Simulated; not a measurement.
# Cu2O4H4, LDA: a self-consistent calculation at fixed positions

Program: an electronic-structure code (development build), plane waves with its own PAW datasets. The cell is strained, with displaced atoms. It was generated, and needn't be a real material.

## Input

Lengths are in Å, energies in eV and positions fractional. Keys for the starting density, mixing and convergence are left out.

```yaml
crystal:
  lattice:
    - [2.978262, -0.009839, 0.015837]
    - [1.506813, -5.347879, 0.108847]
    - [-0.028246, 0.100164, -5.15483]
  atoms:
    - { symbol: Cu, position: [0.177547, 0.641956, 0.752851] }
    - { symbol: Cu, position: [0.822109, 0.359715, 0.247261] }
    - { symbol: O, position: [0.558898, 0.882338, 0.741969] }
    - { symbol: O, position: [0.440248, 0.111562, 0.254301] }
    - { symbol: O, position: [0.793215, 0.407616, 0.79895] }
    - { symbol: O, position: [0.215753, 0.596063, 0.306818] }
    - { symbol: H, position: [0.503235, 0.993155, 0.586925] }
    - { symbol: H, position: [0.482811, 0.016888, 0.083552] }
    - { symbol: H, position: [0.884838, 0.205302, 0.804694] }
    - { symbol: H, position: [0.088749, 0.80703, 0.312685] }
kpoints:
  mp_grid: { grid: [6, 4, 4], shift: [0.5, 0.5, 0.5] }
magnetization:
  spin_polarized: true
scf:
  occupations: { method: fermi_dirac }
hamiltonian:
  pseudopotentials: { kind: paw }
  xc: lda
basis:
  ecutwfc: 420
```

## Result

- Free energy: -15391.7642 eV per cell, -1539.1764 eV per atom (its zero depends on the PAW datasets)
- Energy extrapolated to zero smearing: -15391.6942 eV per cell
- Valence electrons: 66
- k-points at the start of the run: 48
- Spin: collinear
- Total spin moment of the cell: about 0.1 μB

Electrons near each atom are the smooth valence density's integral over a sphere (radii in Å: Cu 1.40, O 0.95, H 0.66). The spheres may overlap, only waves up to 11 Å⁻¹ are summed, and the values aren't ionic charges. The spin moments are the program's own, from other spheres that don't overlap.

| Atom | Electrons | Spin moment, μB |
|---|---|---|
| Cu 1 | 18.98 | 0.03 |
| Cu 2 | 18.92 | 0.05 |
| O 3 | 5.77 | 0.00 |
| O 4 | 5.78 | 0.01 |
| O 5 | 5.70 | 0.00 |
| O 6 | 5.66 | 0.01 |
| H 7 | 0.93 | 0.00 |
| H 8 | 0.97 | 0.00 |
| H 9 | 0.78 | 0.00 |
| H 10 | 0.71 | 0.00 |

Long-wave Fourier components of the smooth valence density, as its integral over the cell times exp(-iG·r), in electrons:

| h k l | d, Å | Re | Im |
|---|---|---|---|
| 0 1 0 | 5.340 | -20.6 | 0.32 |
| 0 0 1 | 5.152 | -0.11 | 0.10 |
| 0 1 -1 | 3.781 | 24.2 | -2.26 |
| 0 1 1 | 3.639 | -24.9 | -2.53 |
| 1 1 0 | 2.873 | 6.49 | -0.34 |
| 1 0 0 | 2.864 | 6.24 | -0.04 |
| 0 2 0 | 2.670 | -1.19 | 0.05 |
| 0 0 2 | 2.576 | -41.0 | 4.45 |
| 1 1 -1 | 2.532 | 14.5 | -2.40 |
| 1 0 1 | 2.503 | 13.9 | 2.70 |
| 1 0 -1 | 2.503 | -13.0 | 2.30 |
| 1 1 1 | 2.488 | -13.8 | -2.48 |
| 0 2 -1 | 2.409 | -11.8 | 2.27 |
| 0 1 -2 | 2.356 | 16.0 | 4.21 |

This state isn't known to be the ground state.
